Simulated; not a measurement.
# PtSe, a composed functional: a self-consistent calculation at fixed positions

Program: an electronic-structure code (development build), plane waves with its own PAW datasets. The cell is a known structure type with other elements put in, at an estimated volume. It was generated, and needn't be a real material.

## Input

Lengths are in Å, energies in eV and positions fractional. Keys for the starting density, mixing and convergence are left out.

```yaml
crystal:
  lattice:
    - [3.215744, 0.0, 0.0]
    - [0.0, 3.215744, 0.0]
    - [0.0, 0.0, 3.941083]
  atoms:
    - { symbol: Pt, position: [0.0, 0.0, 0.0] }
    - { symbol: Se, position: [0.5, 0.5, 0.5] }
kpoints:
  mp_grid: { grid: [6, 6, 5], shift: [0.0, 0.0, 0.0] }
magnetization:
  spin_polarized: false
scf:
  occupations: { method: tetrahedron }
  lower_state_search: "off"
hamiltonian:
  pseudopotentials: { kind: paw }
  xc:
    exchange: { pbe: { weight: 1.0, kappa: 1.081, mu: 0.2727 } }
    correlation: pbesol
basis:
  ecutwfc: 420
```

## Result

- Free energy: -18136.3376 eV per cell, -9068.1688 eV per atom (its zero depends on the PAW datasets)
- Valence electrons: 34
- k-points at the start of the run: 30
- Spin: not polarised

Electrons near each atom are the smooth valence density's integral over a sphere (radii in Å: Pt 1.40, Se 1.40). The spheres may overlap, only waves up to 11 Å⁻¹ are summed, and the values aren't ionic charges.

| Atom | Electrons |
|---|---|
| Pt 1 | 16.65 |
| Se 2 | 14.68 |

Long-wave Fourier components of the smooth valence density, as its integral over the cell times exp(-iG·r), in electrons:

| h k l | d, Å | Re | Im |
|---|---|---|---|
| 0 0 1 | 3.941 | 0.80 | 0.00 |
| 0 1 0 | 3.216 | 0.29 | 0.00 |
| 1 0 0 | 3.216 | 0.29 | 0.00 |
| 0 1 1 | 2.492 | 18.3 | 0.00 |
| 0 1 -1 | 2.492 | 18.3 | 0.00 |
| 1 0 1 | 2.492 | 18.3 | 0.00 |
| 1 0 -1 | 2.492 | 18.3 | 0.00 |
| 1 1 0 | 2.274 | 16.6 | 0.00 |
| 1 -1 0 | 2.274 | 16.6 | 0.00 |
| 0 0 2 | 1.970 | 13.9 | 0.00 |
| 1 1 1 | 1.970 | -1.42 | 0.00 |
| 1 1 -1 | 1.970 | -1.42 | 0.00 |
| 1 -1 1 | 1.970 | -1.42 | 0.00 |
| 1 -1 -1 | 1.970 | -1.42 | 0.00 |

This state isn't known to be the ground state.
